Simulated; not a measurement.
# Ba2Zr2F12, PBE: a self-consistent calculation at fixed positions

Program: an electronic-structure code (development build), plane waves with its own PAW datasets. The cell is strained, with displaced atoms. It was generated, and needn't be a real material.

## Input

Lengths are in Å, energies in eV and positions fractional. Keys for the starting density, mixing and convergence are left out.

```yaml
crystal:
  lattice:
    - [3.771135, 5.794147, -0.231746]
    - [4.136261, -6.04109, -0.066074]
    - [0.213681, 0.080393, -5.393356]
  atoms:
    - { symbol: Ba, position: [0.2414, 0.717241, 0.578721] }
    - { symbol: Ba, position: [0.749555, 0.24479, 0.466991] }
    - { symbol: Zr, position: [0.235152, 0.255922, 0.960839] }
    - { symbol: Zr, position: [0.736379, 0.728677, 0.980413] }
    - { symbol: F, position: [0.44877, 0.574282, 0.85681] }
    - { symbol: F, position: [0.071672, 0.926045, 0.842356] }
    - { symbol: F, position: [0.556927, 0.424433, 0.134382] }
    - { symbol: F, position: [0.935981, 0.048969, 0.152293] }
    - { symbol: F, position: [0.668457, 0.93026, 0.754391] }
    - { symbol: F, position: [0.82264, 0.55311, 0.759522] }
    - { symbol: F, position: [0.914831, 0.667469, 0.214556] }
    - { symbol: F, position: [0.591309, 0.813281, 0.242605] }
    - { symbol: F, position: [0.312938, 0.078161, 0.268273] }
    - { symbol: F, position: [0.166079, 0.400557, 0.293088] }
    - { symbol: F, position: [0.053971, 0.314725, 0.755118] }
    - { symbol: F, position: [0.43188, 0.164258, 0.731117] }
kpoints:
  mp_grid: { grid: [3, 3, 4], shift: [0.5, 0.5, 0.5] }
magnetization:
  spin_polarized: false
scf:
  occupations: { method: gaussian, width: 0.0626 }
  lower_state_search: "off"
hamiltonian:
  pseudopotentials: { kind: paw }
  xc: pbe
basis:
  ecutwfc: 420
```

## Result

- Free energy: -29992.8554 eV per cell, -1874.5535 eV per atom (its zero depends on the PAW datasets)
- Energy extrapolated to zero smearing: -29992.8554 eV per cell
- Valence electrons: 128
- k-points at the start of the run: 18
- Spin: not polarised

Electrons near each atom are the smooth valence density's integral over a sphere (radii in Å: Ba 1.40, Zr 1.40, F 0.96). The spheres may overlap, only waves up to 11 Å⁻¹ are summed, and the values aren't ionic charges.

| Atom | Electrons |
|---|---|
| Ba 1 | 7.31 |
| Ba 2 | 7.36 |
| Zr 3 | 10.04 |
| Zr 4 | 10.50 |
| F 5 | 6.79 |
| F 6 | 6.72 |
| F 7 | 6.73 |
| F 8 | 6.71 |
| F 9 | 6.73 |
| F 10 | 6.76 |
| F 11 | 6.74 |
| F 12 | 6.77 |
| F 13 | 6.67 |
| F 14 | 6.70 |
| F 15 | 6.79 |
| F 16 | 6.73 |

Long-wave Fourier components of the smooth valence density, as its integral over the cell times exp(-iG·r), in electrons:

| h k l | d, Å | Re | Im |
|---|---|---|---|
| 0 1 0 | 6.756 | -2.09 | -1.28 |
| 1 0 0 | 6.369 | 0.84 | 1.95 |
| 1 -1 0 | 5.907 | 22.8 | 0.67 |
| 0 0 1 | 5.380 | 20.1 | 5.51 |
| 0 1 1 | 4.312 | -1.79 | 3.94 |
| 1 0 1 | 4.284 | 1.09 | 2.80 |
| 0 1 -1 | 4.112 | -1.61 | 5.16 |
| 1 -1 1 | 4.043 | 34.2 | -6.07 |
| 1 0 -1 | 3.955 | -1.00 | 4.28 |
| 1 1 0 | 3.939 | -19.5 | -3.65 |
| 1 -1 -1 | 3.914 | 33.9 | 1.50 |
| 1 -2 0 | 3.616 | 0.13 | -1.20 |
| 2 -1 0 | 3.436 | -0.92 | -0.49 |
| 0 2 0 | 3.378 | -5.99 | -2.08 |

This state isn't known to be the ground state.
